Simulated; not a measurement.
# Tb6S12Rb6, PBE: a self-consistent calculation at fixed positions

Program: an electronic-structure code (development build), plane waves with its own PAW datasets. The cell is a slab in vacuum. It was generated, and needn't be a real material.

## Input

Lengths are in Å, energies in eV and positions fractional. Keys for the starting density, mixing and convergence are left out.

```yaml
crystal:
  lattice:
    - [3.946209, 0.0, 0.0]
    - [-0.129859, -7.851128, 0.0]
    - [0.0, 0.0, 27.444563]
  atoms:
    - { symbol: Tb, position: [0.045545, 0.393399, 0.093901] }
    - { symbol: Tb, position: [0.507334, 0.267108, 0.21736] }
    - { symbol: Tb, position: [0.967203, 0.130928, 0.341623] }
    - { symbol: Tb, position: [0.421941, 0.00637, 0.469829] }
    - { symbol: Tb, position: [0.884681, 0.85372, 0.591559] }
    - { symbol: Tb, position: [0.308784, 0.721778, 0.711627] }
    - { symbol: S, position: [0.126165, 0.651394, 0.028209] }
    - { symbol: S, position: [0.581492, 0.529702, 0.15252] }
    - { symbol: S, position: [0.994351, 0.406659, 0.27336] }
    - { symbol: S, position: [0.430909, 0.262495, 0.399859] }
    - { symbol: S, position: [0.899599, 0.129403, 0.519043] }
    - { symbol: S, position: [0.344986, 0.997853, 0.647657] }
    - { symbol: S, position: [0.577812, 0.264929, 0.03694] }
    - { symbol: S, position: [0.069361, 0.126982, 0.159654] }
    - { symbol: S, position: [0.488648, 0.987419, 0.287119] }
    - { symbol: S, position: [0.974302, 0.859273, 0.411198] }
    - { symbol: S, position: [0.400748, 0.734318, 0.534722] }
    - { symbol: S, position: [0.826864, 0.590943, 0.654094] }
    - { symbol: Rb, position: [0.560365, 0.890493, 0.094142] }
    - { symbol: Rb, position: [0.014636, 0.767163, 0.217351] }
    - { symbol: Rb, position: [0.507305, 0.625433, 0.339947] }
    - { symbol: Rb, position: [0.902994, 0.491045, 0.464873] }
    - { symbol: Rb, position: [0.375001, 0.36448, 0.585927] }
    - { symbol: Rb, position: [0.821633, 0.218783, 0.715957] }
kpoints:
  mp_grid: { grid: [5, 3, 1], shift: [0.5, 0.0, 0.0] }
magnetization:
  spin_polarized: false
scf:
  occupations: { method: fermi_dirac }
  lower_state_search: "off"
hamiltonian:
  pseudopotentials: { kind: paw }
  xc: pbe
basis:
  ecutwfc: 420
```

## Result

- Free energy: -90095.2833 eV per cell, -3753.9701 eV per atom (its zero depends on the PAW datasets)
- Energy extrapolated to zero smearing: -90092.8404 eV per cell
- Valence electrons: 240
- k-points at the start of the run: 8
- Spin: not polarised

Electrons near each atom are the smooth valence density's integral over a sphere (radii in Å: Tb 1.40, S 1.32, Rb 1.40). The spheres may overlap, only waves up to 11 Å⁻¹ are summed, and the values aren't ionic charges.

| Atom | Electrons |
|---|---|
| Tb 1 | 16.86 |
| Tb 2 | 16.86 |
| Tb 3 | 16.84 |
| Tb 4 | 16.93 |
| Tb 5 | 16.91 |
| Tb 6 | 16.89 |
| S 7 | 5.02 |
| S 8 | 5.36 |
| S 9 | 5.38 |
| S 10 | 5.39 |
| S 11 | 5.45 |
| S 12 | 5.39 |
| S 13 | 5.14 |
| S 14 | 5.37 |
| S 15 | 5.37 |
| S 16 | 5.33 |
| S 17 | 5.41 |
| S 18 | 5.41 |
| Rb 19 | 7.49 |
| Rb 20 | 7.50 |
| Rb 21 | 7.50 |
| Rb 22 | 7.50 |
| Rb 23 | 7.50 |
| Rb 24 | 7.47 |

Long-wave Fourier components of the smooth valence density, as the integral over the cell of the density times exp(-iG·r), in electrons:

| h k l | d, Å | Re | Im |
|---|---|---|---|
| 0 0 1 | 27.445 | -55.8 | -48.7 |
| 0 0 2 | 13.722 | -5.96 | -52.2 |
| 0 0 3 | 9.148 | 11.6 | -17.8 |
| 0 1 0 | 7.851 | 13.9 | -9.32 |
| 0 1 1 | 7.548 | -76.7 | -14.6 |
| 0 1 -1 | 7.548 | 6.83 | -15.3 |
| 0 0 4 | 6.861 | -1.39 | 0.55 |
| 0 1 2 | 6.815 | 21.1 | 22.8 |
| 0 1 -2 | 6.815 | -3.93 | -10.6 |
| 0 1 3 | 5.958 | -5.41 | 19.5 |
| 0 1 -3 | 5.958 | 1.20 | 2.58 |
| 0 0 5 | 5.489 | -19.0 | -5.73 |
| 0 1 4 | 5.166 | -2.93 | 1.87 |
| 0 1 -4 | 5.166 | 5.75 | -1.96 |

This state isn't known to be the ground state. Spin polarisation was switched off, and a magnetic state may lie much lower.
